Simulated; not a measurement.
# Ti2N2Br2, r2SCAN +U with spin-orbit coupling: a self-consistent calculation at fixed positions

Program: an electronic-structure code (development build), plane waves with its own PAW datasets. The cell is strained, with displaced atoms. It was generated, and needn't be a real material. It carries a charge of -2 e.

## Input

Lengths are in Å, energies in eV and positions fractional. Keys for the starting density, mixing and convergence are left out.

```yaml
crystal:
  lattice:
    - [3.785323, -0.019138, -0.0675]
    - [-0.016321, 3.315607, -0.022651]
    - [-0.143217, -0.056354, 8.283812]
  atoms:
    - { symbol: Ti, position: [0.948786, 0.470368, 0.053697], spin: 1, spin_axis: [-0.01729, -0.0068, 0.99983] }
    - { symbol: Ti, position: [0.49668, 0.990718, 0.909844], spin: -1, spin_axis: [-0.01729, -0.0068, 0.99983] }
    - { symbol: "N", position: [0.985648, 0.909778, 0.938292] }
    - { symbol: "N", position: [0.4464, 0.53838, 0.06805] }
    - { symbol: Br, position: [0.025348, 0.981995, 0.322201] }
    - { symbol: Br, position: [0.486231, 0.462725, 0.673963] }
kpoints:
  mp_grid: { grid: [5, 5, 2], shift: [0.0, 0.0, 0.5] }
magnetization:
  noncollinear: true
  spin_orbit: true
scf:
  occupations: { method: gaussian, width: 0.0146 }
hamiltonian:
  pseudopotentials: { kind: paw_fr }
  xc: r2scan
  hubbard:
    projectors: all-electron-ortho-atomic
    sites: [{ species: Ti, l: d, u: 2.52, j: 0.44 }]
total_charge: -2
basis:
  ecutwfc: 500
```

## Result

- Free energy: -11341.3970 eV per cell, -1890.2328 eV per atom (its zero depends on the PAW datasets)
- Energy extrapolated to zero smearing: -11341.3970 eV per cell
- Valence electrons: 50
- k-points at the start of the run: 50
- Spin: spinor wavefunctions
- Total spin moment of the cell: about (0.0, 0.0, -1.7) μB

Electrons near each atom are the smooth valence density's integral over a sphere (radii in Å: Ti 1.40, N 1.02, Br 1.40). The spheres may overlap, only waves up to 11 Å⁻¹ are summed, and the values aren't ionic charges. The spin moments are the program's own, under a smooth weight round each atom that overlaps its neighbours', so an atom can show some of a neighbour's spin and they needn't add up to the total.

| Atom | Electrons | Spin moment (x, y, z), μB |
|---|---|---|
| Ti 1 | 12.52 | 0.01, 0.00, -0.40 |
| Ti 2 | 12.13 | 0.02, 0.01, -0.91 |
| N 3 | 5.38 | 0.00, 0.00, -0.11 |
| N 4 | 5.19 | 0.00, 0.00, -0.13 |
| Br 5 | 6.34 | 0.00, 0.00, -0.01 |
| Br 6 | 6.41 | 0.00, 0.00, -0.04 |

Eigenvalues of the Hubbard occupation matrices (spin and orbital together):

- Ti 1 3d: 0.14 0.20 0.22 0.22 0.24 0.26 0.33 0.34 0.41 0.47
- Ti 2 3d: 0.09 0.13 0.17 0.19 0.20 0.22 0.30 0.33 0.44 0.89

Long-wave Fourier components of the smooth valence density, as the integral over the cell of the density times exp(-iG·r), in electrons:

| h k l | d, Å | Re | Im |
|---|---|---|---|
| 0 0 1 | 8.279 | 23.0 | 1.98 |
| 0 0 2 | 4.140 | 11.4 | 2.25 |
| 1 0 0 | 3.783 | -0.42 | 0.57 |
| 1 0 -1 | 3.488 | 0.63 | 12.2 |
| 1 0 1 | 3.396 | 0.60 | -8.28 |
| 0 1 0 | 3.315 | -0.25 | 1.54 |
| 0 1 -1 | 3.092 | -0.84 | -1.82 |
| 0 1 1 | 3.063 | -1.09 | 5.49 |
| 1 0 -2 | 2.843 | 1.89 | 3.07 |
| 0 0 3 | 2.760 | 10.0 | 1.10 |
| 1 0 2 | 2.745 | 2.90 | -0.14 |
| 0 1 -2 | 2.605 | -0.12 | -16.5 |
| 0 1 2 | 2.570 | -4.69 | 18.2 |
| 1 -1 0 | 2.506 | -3.53 | -1.17 |

This state isn't known to be the ground state.
